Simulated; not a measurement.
# SeSc, PBE: a self-consistent calculation at fixed positions

Program: an electronic-structure code (development build), plane waves with its own PAW datasets. The cell is a known structure type with other elements put in, at an estimated volume. It was generated, and needn't be a real material.

## Input

Lengths are in Å, energies in eV and positions fractional. Keys for the starting density, mixing and convergence are left out.

```yaml
crystal:
  lattice:
    - [0.0, 2.809392, 2.809392]
    - [2.809392, 0.0, 2.809392]
    - [2.809392, 2.809392, 0.0]
  atoms:
    - { symbol: Se, position: [0.5, 0.5, 0.5] }
    - { symbol: Sc, position: [0.0, 0.0, 0.0] }
kpoints:
  mp_grid: { grid: [6, 6, 6], shift: [0.0, 0.0, 0.0] }
magnetization:
  spin_polarized: false
scf:
  occupations: { method: fermi_dirac }
  lower_state_search: "off"
hamiltonian:
  pseudopotentials: { kind: paw }
  xc: pbe
basis:
  ecutwfc: 420
```

## Result

- Free energy: -7608.0485 eV per cell, -3804.0243 eV per atom (its zero depends on the PAW datasets)
- Energy extrapolated to zero smearing: -7608.0264 eV per cell
- Valence electrons: 27
- k-points at the start of the run: 16
- Spin: not polarised

Electrons near each atom are the smooth valence density's integral over a sphere (radii in Å: Se 1.40, Sc 1.40). The spheres may overlap, only waves up to 11 Å⁻¹ are summed, and the values aren't ionic charges.

| Atom | Electrons |
|---|---|
| Se 1 | 15.13 |
| Sc 2 | 9.48 |

Long-wave Fourier components of the smooth valence density, as its integral over the cell times exp(-iG·r), in electrons:

| h k l | d, Å | Re | Im |
|---|---|---|---|
| 0 1 0 | 3.244 | -4.75 | 0.00 |
| 1 0 0 | 3.244 | -4.75 | 0.00 |
| 1 1 1 | 3.244 | -4.75 | 0.00 |
| 0 0 1 | 3.244 | -4.75 | 0.00 |
| 0 1 1 | 2.809 | 16.4 | 0.00 |
| 1 0 1 | 2.809 | 16.4 | 0.00 |
| 1 1 0 | 2.809 | 16.4 | 0.00 |
| 0 1 -1 | 1.986 | 11.8 | 0.00 |
| 1 0 -1 | 1.986 | 11.8 | 0.00 |
| 1 1 2 | 1.986 | 11.8 | 0.00 |
| 1 2 1 | 1.986 | 11.8 | 0.00 |
| 1 -1 0 | 1.986 | 11.8 | 0.00 |
| 2 1 1 | 1.986 | 11.8 | 0.00 |
| 0 1 2 | 1.694 | -3.31 | 0.00 |

This state isn't known to be the ground state.
